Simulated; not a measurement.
# Mn4Se4, a composed functional: a self-consistent calculation at fixed positions

Program: an electronic-structure code (development build), plane waves with its own PAW datasets. The cell is a known structure type with other elements put in, at an estimated volume. It was generated, and needn't be a real material.

## Input

Lengths are in Å, energies in eV and positions fractional. Keys for the starting density, mixing and convergence are left out.

```yaml
crystal:
  lattice:
    - [6.384706, 0.0, 0.0]
    - [0.0, 5.760669, 0.0]
    - [0.0, 0.0, 3.572294]
  atoms:
    - { symbol: Mn, position: [0.19, 0.01, 0.25] }
    - { symbol: Mn, position: [0.81, 0.99, 0.75] }
    - { symbol: Mn, position: [0.69, 0.49, 0.75] }
    - { symbol: Mn, position: [0.31, 0.51, 0.25] }
    - { symbol: Se, position: [0.58, 0.2, 0.25] }
    - { symbol: Se, position: [0.42, 0.8, 0.75] }
    - { symbol: Se, position: [0.08, 0.3, 0.75] }
    - { symbol: Se, position: [0.92, 0.7, 0.25] }
kpoints:
  mp_grid: { grid: [3, 3, 5], shift: [0.5, 0.5, 0.5] }
magnetization:
  spin_polarized: false
scf:
  occupations: { method: fermi_dirac }
  lower_state_search: "off"
hamiltonian:
  pseudopotentials: { kind: paw }
  xc: { exchange: rpbe, correlation: lyp }
basis:
  ecutwfc: 420
```

## Result

- Free energy: -37514.6062 eV per cell, -4689.3258 eV per atom (its zero depends on the PAW datasets)
- Energy extrapolated to zero smearing: -37514.3172 eV per cell
- Valence electrons: 124
- k-points at the start of the run: 12
- Spin: not polarised

Electrons near each atom are the smooth valence density's integral over a sphere (radii in Å: Mn 1.40, Se 1.40). The spheres may overlap, only waves up to 11 Å⁻¹ are summed, and the values aren't ionic charges.

| Atom | Electrons |
|---|---|
| Mn 1 | 14.50 |
| Mn 2 | 14.50 |
| Mn 3 | 14.50 |
| Mn 4 | 14.50 |
| Se 5 | 15.18 |
| Se 6 | 15.18 |
| Se 7 | 15.18 |
| Se 8 | 15.18 |

Long-wave Fourier components of the smooth valence density, as the integral over the cell of the density times exp(-iG·r), in electrons:

| h k l | d, Å | Re | Im |
|---|---|---|---|
| 1 1 0 | 4.277 | 4.12 | 0.00 |
| 1 -1 0 | 4.277 | 4.12 | 0.00 |
| 2 0 0 | 3.192 | -7.29 | 0.00 |
| 1 0 1 | 3.118 | -18.2 | 0.00 |
| 1 0 -1 | 3.118 | 18.2 | 0.00 |
| 0 2 0 | 2.880 | 6.11 | 0.00 |
| 2 1 0 | 2.792 | -35.0 | 0.00 |
| 2 -1 0 | 2.792 | 35.0 | 0.00 |
| 1 1 1 | 2.742 | 33.2 | 0.00 |
| 1 1 -1 | 2.742 | -33.2 | 0.00 |
| 1 -1 1 | 2.742 | -33.2 | 0.00 |
| 1 -1 -1 | 2.742 | 33.2 | 0.00 |
| 1 2 0 | 2.626 | 6.72 | 0.00 |
| 1 -2 0 | 2.626 | -6.72 | 0.00 |

This state isn't known to be the ground state. Spin polarisation was switched off, and a magnetic state may lie much lower.
